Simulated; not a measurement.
# Co2C2O6, PBE: a self-consistent calculation at fixed positions

Program: an electronic-structure code (development build), plane waves with its own PAW datasets. The cell is strained, with displaced atoms. It was generated, and needn't be a real material.

## Input

Lengths are in Å, energies in eV and positions fractional. Keys for the starting density, mixing and convergence are left out.

```yaml
crystal:
  lattice:
    - [4.716595, 0.093189, -0.003886]
    - [-2.277593, 4.081161, -0.157236]
    - [-0.057961, -2.948486, 5.195614]
  atoms:
    - { symbol: Co, position: [0.990849, 0.024828, 0.030578] }
    - { symbol: Co, position: [0.488351, 0.98235, 0.503716] }
    - { symbol: C, position: [0.230928, 0.474489, 0.730277] }
    - { symbol: C, position: [0.732166, 0.509884, 0.269132] }
    - { symbol: O, position: [0.966107, 0.226629, 0.754511] }
    - { symbol: O, position: [0.528484, 0.525252, 0.764283] }
    - { symbol: O, position: [0.226986, 0.782994, 0.758806] }
    - { symbol: O, position: [0.019401, 0.780592, 0.251931] }
    - { symbol: O, position: [0.453414, 0.473644, 0.234095] }
    - { symbol: O, position: [0.744756, 0.253785, 0.263332] }
kpoints:
  mp_grid: { grid: [5, 5, 4], shift: [0.0, 0.0, 0.0] }
magnetization:
  spin_polarized: false
scf:
  occupations: { method: fermi_dirac }
  lower_state_search: "off"
hamiltonian:
  pseudopotentials: { kind: paw }
  xc: pbe
basis:
  ecutwfc: 420
```

## Result

- Free energy: -14151.7960 eV per cell, -1415.1796 eV per atom (its zero depends on the PAW datasets)
- Energy extrapolated to zero smearing: -14151.6503 eV per cell
- Valence electrons: 78
- k-points at the start of the run: 51
- Spin: not polarised

Electrons near each atom are the smooth valence density's integral over a sphere (radii in Å: Co 1.39, C 1.06, O 0.95). The spheres may overlap, only waves up to 11 Å⁻¹ are summed, and the values aren't ionic charges.

| Atom | Electrons |
|---|---|
| Co 1 | 16.46 |
| Co 2 | 16.25 |
| C 3 | 5.44 |
| C 4 | 6.07 |
| O 5 | 5.87 |
| O 6 | 5.89 |
| O 7 | 5.78 |
| O 8 | 5.78 |
| O 9 | 6.02 |
| O 10 | 6.05 |

Long-wave Fourier components of the smooth valence density, as the integral over the cell of the density times exp(-iG·r), in electrons:

| h k l | d, Å | Re | Im |
|---|---|---|---|
| 0 0 1 | 5.078 | -0.05 | -2.47 |
| 0 1 -1 | 4.053 | 0.94 | -1.82 |
| 1 0 0 | 3.976 | 0.77 | -0.28 |
| 1 -1 0 | 3.854 | 0.46 | 1.97 |
| 1 0 -1 | 3.713 | 15.4 | 2.78 |
| 1 -1 1 | 3.615 | 15.7 | -1.03 |
| 0 1 0 | 3.510 | 14.9 | -0.97 |
| 0 1 -2 | 2.909 | 33.9 | 4.81 |
| 1 0 1 | 2.757 | 31.6 | -0.63 |
| 1 -1 -1 | 2.715 | 33.5 | 5.17 |
| 0 0 2 | 2.539 | -4.44 | -3.54 |
| 1 0 -2 | 2.505 | -0.31 | 3.20 |
| 1 -1 2 | 2.475 | 0.28 | -0.93 |
| 1 1 -1 | 2.413 | 15.2 | 3.44 |

This state isn't known to be the ground state. Spin polarisation was switched off, and a magnetic state may lie much lower.
